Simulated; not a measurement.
# SnMg2, PBE: a self-consistent calculation at fixed positions

Program: an electronic-structure code (development build), plane waves with its own PAW datasets. The cell is a slab in vacuum. It was generated, and needn't be a real material.

## Input

Lengths are in Å, energies in eV and positions fractional. Keys for the starting density, mixing and convergence are left out.

```yaml
crystal:
  lattice:
    - [4.693918, 0.0, 0.0]
    - [0.020135, -6.662804, 0.0]
    - [0.0, 0.0, 14.050158]
  atoms:
    - { symbol: Sn, position: [0.229267, 0.282882, 0.063156] }
    - { symbol: Mg, position: [0.733591, 0.530726, 0.079276] }
    - { symbol: Mg, position: [0.733578, 0.03036, 0.071798] }
kpoints:
  mp_grid: { grid: [4, 3, 1], shift: [0.5, 0.0, 0.0] }
magnetization:
  spin_polarized: false
scf:
  occupations: { method: fermi_dirac }
  lower_state_search: "off"
hamiltonian:
  pseudopotentials: { kind: paw }
  xc: pbe
basis:
  ecutwfc: 420
```

## Result

- Free energy: -9869.7910 eV per cell, -3289.9303 eV per atom (its zero depends on the PAW datasets)
- Energy extrapolated to zero smearing: -9869.7413 eV per cell
- Valence electrons: 34
- k-points at the start of the run: 6
- Spin: not polarised

Electrons near each atom are the smooth valence density's integral over a sphere (radii in Å: Sn 1.40, Mg 1.40). The spheres may overlap, only waves up to 11 Å⁻¹ are summed, and the values aren't ionic charges.

| Atom | Electrons |
|---|---|
| Sn 1 | 12.22 |
| Mg 2 | 8.76 |
| Mg 3 | 8.76 |

Long-wave Fourier components of the smooth valence density, as its integral over the cell times exp(-iG·r), in electrons:

| h k l | d, Å | Re | Im |
|---|---|---|---|
| 0 0 1 | 14.050 | 29.9 | -14.2 |
| 0 0 2 | 7.025 | 19.4 | -23.7 |
| 0 1 0 | 6.663 | -2.53 | -12.1 |
| 0 1 1 | 6.020 | -6.56 | -9.56 |
| 0 1 -1 | 6.020 | 2.38 | -12.2 |
| 0 1 2 | 4.834 | -8.61 | -5.65 |
| 0 1 -2 | 4.834 | 6.66 | -9.78 |
| 1 0 0 | 4.694 | -0.28 | 5.54 |
| 0 0 3 | 4.683 | 6.51 | -26.7 |
| 1 0 1 | 4.452 | 3.08 | 4.86 |
| 1 0 -1 | 4.452 | -3.50 | 4.41 |
| 1 0 2 | 3.903 | 5.59 | 2.57 |
| 1 0 -2 | 3.903 | -5.66 | 1.79 |
| 1 1 0 | 3.843 | -9.63 | 0.73 |

This state isn't known to be the ground state.
